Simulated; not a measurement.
# OCCl4, a composed functional: a self-consistent calculation at fixed positions

Program: an electronic-structure code (development build), plane waves with its own PAW datasets. The system is an isolated atom, molecule or cluster in a periodic box.

## Input

Lengths are in Å, energies in eV and positions fractional. Keys for the starting density, mixing and convergence are left out.

```yaml
crystal:
  lattice:
    - [12.588544, 0.0, 0.0]
    - [0.0, 10.900837, 0.0]
    - [0.0, 0.0, 11.10143]
  atoms:
    - { symbol: O, position: [0.463815153, 0.607886804, 0.38169747] }
    - { symbol: C, position: [0.535206309, 0.542123155, 0.467287336] }
    - { symbol: Cl, position: [0.336606675, 0.562668258, 0.426674093] }
    - { symbol: Cl, position: [0.663393325, 0.611278685, 0.422097978] }
    - { symbol: Cl, position: [0.522632612, 0.568818265, 0.61830253] }
    - { symbol: Cl, position: [0.54277013, 0.388721315, 0.424041184] }
kpoints:
  mp_grid: { grid: [1, 1, 1], shift: [0, 0, 0] }
magnetization:
  spin_polarized: false
scf:
  occupations: { method: fermi_dirac, width: 0.0513 }
hamiltonian:
  pseudopotentials: { kind: paw }
  xc: { preset: r2scan0, exx: 0.382 }
basis:
  ecutwfc: 500
```

## Result

- Free energy: -5150.2323 eV per cell, -858.3721 eV per atom (its zero depends on the PAW datasets)
- Valence electrons: 38
- k-points at the start of the run: 1
- Spin: not polarised

Electrons near each atom are the smooth valence density's integral over a sphere (radii in Å: O 0.95, C 1.06, Cl 1.28). The spheres may overlap, only waves up to 11 Å⁻¹ are summed, and the values aren't ionic charges.

| Atom | Electrons |
|---|---|
| O 1 | 5.70 |
| C 2 | 4.30 |
| Cl 3 | 6.28 |
| Cl 4 | 6.28 |
| Cl 5 | 6.42 |
| Cl 6 | 6.39 |

Long-wave Fourier components of the smooth valence density, as the integral over the cell of the density times exp(-iG·r), in electrons:

| h k l | d, Å | Re | Im |
|---|---|---|---|
| 1 0 0 | 12.588 | -29.5 | 2.28 |
| 0 0 1 | 11.101 | -30.6 | -9.41 |
| 0 1 0 | 10.901 | -30.4 | 9.99 |
| 1 0 1 | 8.326 | 23.1 | 4.17 |
| 1 0 -1 | 8.326 | 23.9 | -8.10 |
| 1 1 0 | 8.241 | 23.6 | -7.59 |
| 1 -1 0 | 8.241 | 23.8 | 5.46 |
| 0 1 1 | 7.778 | 26.5 | -0.69 |
| 0 1 -1 | 7.778 | 22.5 | -14.6 |
| 1 1 1 | 6.617 | -18.7 | 0.80 |
| 1 1 -1 | 6.617 | -18.8 | 10.6 |
| 1 -1 1 | 6.617 | -17.7 | -7.68 |
| 1 -1 -1 | 6.617 | -20.4 | 0.01 |
| 2 0 0 | 6.294 | 13.2 | -3.69 |

This state isn't known to be the ground state.
